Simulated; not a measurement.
# O8Ga2P2, a composed functional: a self-consistent calculation at fixed positions

Program: an electronic-structure code (development build), plane waves with its own PAW datasets. The cell matches entry 1532560 of the Crystallography Open Database, at 1.029 times its volume per atom.

## Input

Lengths are in Å, energies in eV and positions fractional. Keys for the starting density, mixing and convergence are left out.

```yaml
crystal:
  lattice:
    - [3.52706925, 3.51434927, 0.0]
    - [3.52706925, -3.51434927, 0.0]
    - [0.0, 0.0, -6.94288913]
  atoms:
    - { symbol: O, position: [0.228, 0.176, 0.813] }
    - { symbol: O, position: [0.772, 0.824, 0.313] }
    - { symbol: O, position: [0.176, 0.228, 0.187] }
    - { symbol: O, position: [0.824, 0.772, 0.687] }
    - { symbol: O, position: [0.612, 0.27, 0.031] }
    - { symbol: O, position: [0.388, 0.73, 0.531] }
    - { symbol: O, position: [0.27, 0.612, 0.969] }
    - { symbol: O, position: [0.73, 0.388, 0.469] }
    - { symbol: Ga, position: [0.186, 0.814, 0.75] }
    - { symbol: Ga, position: [0.814, 0.186, 0.25] }
    - { symbol: P, position: [0.316, 0.316, 0.0] }
    - { symbol: P, position: [0.684, 0.684, 0.5] }
kpoints:
  mp_grid: { grid: [4, 4, 3], shift: [0.5, 0.5, 0.0] }
magnetization:
  spin_polarized: false
scf:
  occupations: { method: fermi_dirac }
hamiltonian:
  pseudopotentials: { kind: paw }
  xc:
    exchange: { pbe: { weight: 1.0, kappa: 0.511, mu: 0.2447 } }
    correlation: { pbe: 1.0 }
basis:
  ecutwfc: 420
```

## Result

- Free energy: -13630.7056 eV per cell, -1135.8921 eV per atom (its zero depends on the PAW datasets)
- Energy extrapolated to zero smearing: -13630.7056 eV per cell
- Valence electrons: 84
- k-points at the start of the run: 12
- Spin: not polarised

Electrons near each atom are the smooth valence density's integral over a sphere (radii in Å: O 0.95, Ga 1.40, P 1.39). The spheres may overlap, only waves up to 11 Å⁻¹ are summed, and the values aren't ionic charges.

| Atom | Electrons |
|---|---|
| O 1 | 5.91 |
| O 2 | 5.91 |
| O 3 | 5.91 |
| O 4 | 5.91 |
| O 5 | 5.95 |
| O 6 | 5.95 |
| O 7 | 5.95 |
| O 8 | 5.95 |
| Ga 9 | 12.97 |
| Ga 10 | 12.97 |
| P 11 | 10.11 |
| P 12 | 10.11 |

Long-wave Fourier components of the smooth valence density, as its integral over the cell times exp(-iG·r), in electrons:

| h k l | d, Å | Re | Im |
|---|---|---|---|
| 0 1 0 | 4.979 | 2.65 | 0.00 |
| 1 0 0 | 4.979 | 2.65 | 0.00 |
| 0 1 1 | 4.046 | -22.7 | -15.5 |
| 0 1 -1 | 4.046 | 22.7 | -15.5 |
| 1 0 1 | 4.046 | 22.7 | -15.5 |
| 1 0 -1 | 4.046 | -22.7 | -15.5 |
| 1 1 0 | 3.527 | 14.7 | 0.00 |
| 1 -1 0 | 3.514 | -1.54 | 0.00 |
| 0 0 2 | 3.471 | -10.8 | 0.00 |
| 1 1 1 | 3.145 | 0.00 | 10.6 |
| 1 1 -1 | 3.145 | 0.00 | 10.6 |
| 1 -1 1 | 3.135 | 15.5 | 0.00 |
| 1 -1 -1 | 3.135 | -15.5 | 0.00 |
| 0 1 2 | 2.848 | -18.7 | -0.20 |

This state isn't known to be the ground state.
